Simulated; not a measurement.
# O4F8, r2SCAN: a self-consistent calculation at fixed positions

Program: an electronic-structure code (development build), plane waves with its own PAW datasets. The cell is a known structure type with other elements put in, then strained and with its atoms displaced. It was generated, and needn't be a real material.

## Input

Lengths are in Å, energies in eV and positions fractional. Keys for the starting density, mixing and convergence are left out.

```yaml
crystal:
  lattice:
    - [-0.065304, 5.479278, 0.118919]
    - [5.289925, -0.065304, -0.012271]
    - [2.621238, 2.620466, -3.713441]
  atoms:
    - { symbol: O, position: [0.350796, 0.110045, 0.794414] }
    - { symbol: O, position: [0.102079, 0.365786, 0.274243] }
    - { symbol: O, position: [0.653226, 0.887407, 0.209446] }
    - { symbol: O, position: [0.899393, 0.658516, 0.697267] }
    - { symbol: F, position: [0.601259, 0.207029, 0.609977] }
    - { symbol: F, position: [0.225874, 0.282509, 0.120731] }
    - { symbol: F, position: [0.296926, 0.206738, 0.582116] }
    - { symbol: F, position: [0.207029, 0.578253, 0.085045] }
    - { symbol: F, position: [0.3797, 0.809739, 0.387302] }
    - { symbol: F, position: [0.820954, 0.353298, 0.890126] }
    - { symbol: F, position: [0.709932, 0.795154, 0.413847] }
    - { symbol: F, position: [0.798625, 0.703872, 0.880122] }
kpoints:
  mp_grid: { grid: [4, 4, 5], shift: [0.5, 0.5, 0.0] }
magnetization:
  spin_polarized: false
scf:
  occupations: { method: gaussian, width: 0.0519 }
  lower_state_search: "off"
hamiltonian:
  pseudopotentials: { kind: paw }
  xc: r2scan
total_charge: -2
basis:
  ecutwfc: 500
```

## Result

- Free energy: -8663.2671 eV per cell, -721.9389 eV per atom (its zero depends on the PAW datasets)
- Energy extrapolated to zero smearing: -8663.2626 eV per cell
- Valence electrons: 82
- k-points at the start of the run: 40
- Spin: not polarised

Electrons near each atom are the smooth valence density's integral over a sphere (radii in Å: O 0.95, F 0.96). The spheres may overlap, only waves up to 11 Å⁻¹ are summed, and the values aren't ionic charges.

| Atom | Electrons |
|---|---|
| O 1 | 7.40 |
| O 2 | 9.07 |
| O 3 | 7.13 |
| O 4 | 7.78 |
| F 5 | 7.52 |
| F 6 | 7.91 |
| F 7 | 7.43 |
| F 8 | 8.51 |
| F 9 | 7.24 |
| F 10 | 7.15 |
| F 11 | 7.49 |
| F 12 | 8.07 |

Long-wave Fourier components of the smooth valence density, as its integral over the cell times exp(-iG·r), in electrons:

| h k l | d, Å | Re | Im |
|---|---|---|---|
| 1 0 0 | 4.524 | -3.09 | -0.79 |
| 1 0 1 | 4.336 | 0.20 | 0.21 |
| 0 1 1 | 4.335 | -3.46 | -2.03 |
| 0 1 0 | 4.320 | -3.03 | -1.71 |
| 1 -1 0 | 3.850 | 1.09 | 0.37 |
| 0 0 1 | 3.764 | -0.67 | 0.40 |
| 1 1 1 | 3.759 | 0.41 | 1.79 |
| 1 -1 -1 | 2.739 | -27.7 | 4.31 |
| 2 0 1 | 2.737 | -25.5 | 2.63 |
| 1 1 0 | 2.697 | -27.6 | 1.50 |
| 1 -1 1 | 2.647 | 25.0 | 1.93 |
| 0 2 1 | 2.644 | 28.0 | -3.74 |
| 1 1 2 | 2.623 | 28.6 | 3.81 |
| 2 -1 0 | 2.363 | 7.13 | 0.50 |

This state isn't known to be the ground state.
